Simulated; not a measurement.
# INi2, PBE: a self-consistent calculation at fixed positions

Program: an electronic-structure code (development build), plane waves with its own PAW datasets. The system is an isolated atom, molecule or cluster in a periodic box.

## Input

Lengths are in Å, energies in eV and positions fractional. Keys for the starting density, mixing and convergence are left out.

```yaml
crystal:
  lattice:
    - [9.171824, 0.0, 0.0]
    - [0.0, 10.394511, 0.0]
    - [0.0, 0.0, 10.231137]
  atoms:
    - { symbol: I, position: [0.54238162, 0.377630662, 0.616339191] }
    - { symbol: Ni, position: [0.427972243, 0.402110774, 0.383660809], spin: 2 }
    - { symbol: Ni, position: [0.572027757, 0.622369338, 0.521796754], spin: 2 }
kpoints:
  mp_grid: { grid: [1, 1, 1], shift: [0.0, 0.0, 0.0] }
magnetization:
  spin_polarized: true
scf:
  occupations: { method: fermi_dirac, width: 0.0822 }
hamiltonian:
  pseudopotentials: { kind: paw }
  xc: pbe
total_charge: 1
basis:
  ecutwfc: 420
```

## Result

- Free energy: -19182.1976 eV per cell, -6394.0659 eV per atom (its zero depends on the PAW datasets)
- Energy extrapolated to zero smearing: -19182.1284 eV per cell
- Valence electrons: 52
- k-points at the start of the run: 1
- Spin: collinear
- Total spin moment of the cell: about 2.0 μB

Electrons near each atom are the smooth valence density's integral over a sphere (radii in Å: I 1.40, Ni 1.38). The spheres may overlap, only waves up to 11 Å⁻¹ are summed, and the values aren't ionic charges. The spin moments are the program's own, from other spheres that don't overlap.

| Atom | Electrons | Spin moment, μB |
|---|---|---|
| I 1 | 14.97 | 0.01 |
| Ni 2 | 16.82 | 0.98 |
| Ni 3 | 16.76 | 1.01 |

Long-wave Fourier components of the smooth valence density, as its integral over the cell times exp(-iG·r), in electrons:

| h k l | d, Å | Re | Im |
|---|---|---|---|
| 0 1 0 | 10.395 | -38.0 | -9.18 |
| 0 0 1 | 10.231 | -41.8 | 1.67 |
| 1 0 0 | 9.172 | -45.9 | 4.17 |
| 0 1 1 | 7.292 | 29.6 | 3.81 |
| 0 1 -1 | 7.292 | 31.4 | 3.68 |
| 1 1 0 | 6.877 | 27.2 | 6.17 |
| 1 -1 0 | 6.877 | 39.9 | -10.6 |
| 1 0 1 | 6.829 | 28.5 | -6.47 |
| 1 0 -1 | 6.829 | 45.2 | -2.94 |
| 1 1 1 | 5.708 | -14.2 | 3.14 |
| 1 1 -1 | 5.708 | -27.9 | -4.61 |
| 1 -1 1 | 5.708 | -27.1 | 2.75 |
| 1 -1 -1 | 5.708 | -38.5 | 9.84 |
| 0 2 0 | 5.197 | 6.73 | 12.9 |

This state isn't known to be the ground state.
